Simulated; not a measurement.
# Zr4Zn8, a composed functional: a self-consistent calculation at fixed positions

Program: an electronic-structure code (development build), plane waves with its own PAW datasets. The cell is disordered. It was generated, and needn't be a real material.

## Input

Lengths are in Å, energies in eV and positions fractional. Keys for the starting density, mixing and convergence are left out.

```yaml
crystal:
  lattice:
    - [6.181846, -0.37527, 1.078496]
    - [0.974016, 5.418726, 0.070728]
    - [-1.04287, 0.395898, 6.687943]
  atoms:
    - { symbol: Zr, position: [0.438804, 0.518233, 0.235023] }
    - { symbol: Zr, position: [0.982477, 0.767013, 0.854182] }
    - { symbol: Zr, position: [0.762849, 0.291557, 0.914961] }
    - { symbol: Zr, position: [0.932934, 0.519473, 0.285973] }
    - { symbol: Zn, position: [0.819585, 0.032436, 0.353311] }
    - { symbol: Zn, position: [0.090552, 0.240546, 0.618127] }
    - { symbol: Zn, position: [0.326122, 0.401203, 0.85554] }
    - { symbol: Zn, position: [0.400763, 0.953874, 0.917522] }
    - { symbol: Zn, position: [0.655823, 0.70059, 0.589373] }
    - { symbol: Zn, position: [0.170747, 0.830563, 0.482284] }
    - { symbol: Zn, position: [0.533387, 0.213887, 0.576398] }
    - { symbol: Zn, position: [0.438753, 0.016221, 0.274203] }
kpoints:
  mp_grid: { grid: [3, 4, 3], shift: [0.0, 0.0, 0.0] }
magnetization:
  spin_polarized: false
scf:
  occupations: { method: fermi_dirac, width: 0.0115 }
  lower_state_search: "off"
hamiltonian:
  pseudopotentials: { kind: paw }
  xc: { exchange: r2scan, correlation: pbe }
basis:
  ecutwfc: 500
```

## Result

- Free energy: -43375.5977 eV per cell, -3614.6331 eV per atom (its zero depends on the PAW datasets)
- Energy extrapolated to zero smearing: -43375.5949 eV per cell
- Valence electrons: 144
- k-points at the start of the run: 19
- Spin: not polarised

Electrons near each atom are the smooth valence density's integral over a sphere (radii in Å: Zr 1.40, Zn 1.40). The spheres may overlap, only waves up to 11 Å⁻¹ are summed, and the values aren't ionic charges.

| Atom | Electrons |
|---|---|
| Zr 1 | 9.98 |
| Zr 2 | 9.92 |
| Zr 3 | 9.96 |
| Zr 4 | 9.95 |
| Zn 5 | 11.38 |
| Zn 6 | 11.34 |
| Zn 7 | 11.46 |
| Zn 8 | 11.18 |
| Zn 9 | 11.24 |
| Zn 10 | 11.43 |
| Zn 11 | 11.43 |
| Zn 12 | 11.48 |

Long-wave Fourier components of the smooth valence density, as the integral over the cell of the density times exp(-iG·r), in electrons:

| h k l | d, Å | Re | Im |
|---|---|---|---|
| 0 0 1 | 6.774 | -16.5 | 4.83 |
| 1 0 0 | 6.243 | -11.2 | -3.05 |
| 0 1 0 | 5.463 | 7.22 | -5.40 |
| 1 0 1 | 4.612 | 0.42 | -1.72 |
| 1 0 -1 | 4.569 | -11.4 | -8.12 |
| 1 1 0 | 4.372 | -4.52 | 5.77 |
| 0 1 1 | 4.341 | -1.88 | -6.73 |
| 0 1 -1 | 4.169 | -16.0 | 1.95 |
| 1 -1 0 | 3.892 | -6.81 | -9.49 |
| 1 1 1 | 3.742 | -0.48 | -1.49 |
| 1 1 -1 | 3.608 | -0.95 | 5.62 |
| 1 -1 -1 | 3.410 | -11.9 | -14.2 |
| 0 0 2 | 3.387 | -1.15 | 19.4 |
| 1 -1 1 | 3.341 | -5.26 | 11.4 |

This state isn't known to be the ground state.
